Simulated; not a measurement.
# Cu2NiZn, HSE06: a self-consistent calculation at fixed positions

Program: an electronic-structure code (development build), plane waves with its own PAW datasets. The cell is a crystal's, with a point defect. It was generated, and needn't be a real material.

## Input

Lengths are in Å, energies in eV and positions fractional. Keys for the starting density, mixing and convergence are left out.

```yaml
crystal:
  lattice:
    - [3.53104, 0.01746, -0.003125]
    - [0.01746, 3.568844, 0.017125]
    - [-0.003125, 0.017125, 3.533686]
  atoms:
    - { symbol: Cu, position: [0.483465, 0.472723, 0.954475] }
    - { symbol: Ni, position: [0.024899, 0.999441, 0.018758] }
    - { symbol: Zn, position: [0.990636, 0.513617, 0.481619] }
    - { symbol: Cu, position: [0.498249, 0.013906, 0.47491] }
kpoints:
  mp_grid: { grid: [3, 3, 3], shift: [0, 0, 0] }
magnetization:
  spin_polarized: false
scf:
  occupations: { method: fermi_dirac }
hamiltonian:
  pseudopotentials: { kind: paw }
  xc: hse06
basis:
  ecutwfc: 420
```

## Result

The hybrid ran on the mesh above. Its free energy and density were then corrected to a 5×5×5 mesh, by adding the change that a PBE run showed between the two meshes.

- Free energy: -22404.8818 eV per cell, -5601.2204 eV per atom (its zero depends on the PAW datasets)
- Valence electrons: 68
- k-points at the start of the run: 14
- Spin: not polarised

Electrons near each atom are the smooth valence density's integral over a sphere (radii in Å: Cu 1.40, Ni 1.38, Zn 1.40). The spheres may overlap, only waves up to 11 Å⁻¹ are summed, and the values aren't ionic charges.

| Atom | Electrons |
|---|---|
| Cu 1 | 19.05 |
| Ni 2 | 18.03 |
| Zn 3 | 11.80 |
| Cu 4 | 19.08 |

Long-wave Fourier components of the smooth valence density, as the integral over the cell of the density times exp(-iG·r), in electrons:

| h k l | d, Å | Re | Im |
|---|---|---|---|
| 0 1 0 | 3.569 | 5.77 | -3.21 |
| 0 0 1 | 3.534 | 5.07 | -0.84 |
| 1 0 0 | 3.531 | -7.46 | -3.55 |
| 0 1 1 | 2.523 | -5.35 | -8.06 |
| 1 1 0 | 2.522 | 4.20 | 2.96 |
| 1 0 -1 | 2.500 | 4.87 | 0.43 |
| 0 1 -1 | 2.499 | -6.42 | 4.76 |
| 1 -1 0 | 2.498 | 4.75 | -5.26 |
| 1 0 1 | 2.495 | 5.25 | -7.51 |
| 1 1 1 | 2.058 | 38.4 | 4.85 |
| 1 1 -1 | 2.048 | 40.1 | -4.12 |
| 1 -1 -1 | 2.047 | 39.7 | -4.97 |
| 1 -1 1 | 2.032 | 38.9 | 4.17 |
| 0 2 0 | 1.784 | 35.1 | 0.76 |

This state isn't known to be the ground state. Spin polarisation was switched off, and a magnetic state may lie much lower.
